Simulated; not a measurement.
# Er2P2O8, PBE: a self-consistent calculation at fixed positions

Program: an electronic-structure code (development build), plane waves with its own PAW datasets. The cell is strained, with displaced atoms. It was generated, and needn't be a real material.

## Input

Lengths are in Å, energies in eV and positions fractional. Keys for the starting density, mixing and convergence are left out.

```yaml
crystal:
  lattice:
    - [-3.484195, 3.491334, 3.089721]
    - [3.459173, -3.460525, 3.025938]
    - [3.502692, 3.479022, -3.054524]
  atoms:
    - { symbol: Er, position: [0.865551, 0.128403, 0.751537] }
    - { symbol: Er, position: [0.094617, 0.844493, 0.236372] }
    - { symbol: P, position: [0.608654, 0.364733, 0.226212] }
    - { symbol: P, position: [0.390694, 0.631484, 0.761031] }
    - { symbol: O, position: [0.293747, 0.214847, 0.064232] }
    - { symbol: O, position: [0.221672, 0.621781, 0.92185] }
    - { symbol: O, position: [0.623694, 0.214324, 0.415674] }
    - { symbol: O, position: [0.204927, 0.281555, 0.580282] }
    - { symbol: O, position: [0.724242, 0.78836, 0.915526] }
    - { symbol: O, position: [0.782792, 0.726077, 0.433782] }
    - { symbol: O, position: [0.353924, 0.766431, 0.590332] }
    - { symbol: O, position: [0.783103, 0.364721, 0.067154] }
kpoints:
  mp_grid: { grid: [4, 4, 4], shift: [0.5, 0.0, 0.0] }
magnetization:
  spin_polarized: false
scf:
  occupations: { method: fermi_dirac }
  lower_state_search: "off"
hamiltonian:
  pseudopotentials: { kind: paw }
  xc: pbe
basis:
  ecutwfc: 420
```

## Result

- Free energy: -30234.9331 eV per cell, -2519.5778 eV per atom (its zero depends on the PAW datasets)
- Energy extrapolated to zero smearing: -30234.2843 eV per cell
- Valence electrons: 102
- k-points at the start of the run: 32
- Spin: not polarised

Electrons near each atom are the smooth valence density's integral over a sphere (radii in Å: Er 1.40, P 1.39, O 0.95). The spheres may overlap, only waves up to 11 Å⁻¹ are summed, and the values aren't ionic charges.

| Atom | Electrons |
|---|---|
| Er 1 | 19.96 |
| Er 2 | 19.93 |
| P 3 | 9.17 |
| P 4 | 9.96 |
| O 5 | 5.96 |
| O 6 | 5.92 |
| O 7 | 5.84 |
| O 8 | 5.82 |
| O 9 | 5.92 |
| O 10 | 5.76 |
| O 11 | 6.01 |
| O 12 | 5.93 |

Long-wave Fourier components of the smooth valence density, as its integral over the cell times exp(-iG·r), in electrons:

| h k l | d, Å | Re | Im |
|---|---|---|---|
| 0 0 1 | 4.939 | 2.74 | 1.69 |
| 1 -1 0 | 4.912 | 0.20 | 0.56 |
| 1 0 0 | 4.620 | 17.2 | 2.97 |
| 1 0 -1 | 4.613 | 15.1 | 1.66 |
| 0 1 0 | 4.576 | 13.2 | 1.66 |
| 0 1 -1 | 4.574 | -17.9 | -1.59 |
| 1 -1 1 | 3.485 | -44.5 | -2.50 |
| 1 -1 -1 | 3.481 | 43.6 | -1.12 |
| 1 1 -1 | 3.058 | -4.45 | -0.44 |
| 1 0 1 | 2.787 | -5.74 | -2.24 |
| 2 -1 0 | 2.786 | -5.93 | -1.63 |
| 2 -1 -1 | 2.784 | 8.29 | 0.40 |
| 1 0 -2 | 2.783 | -6.43 | -0.30 |
| 0 1 1 | 2.776 | 9.41 | 1.29 |

This state isn't known to be the ground state.
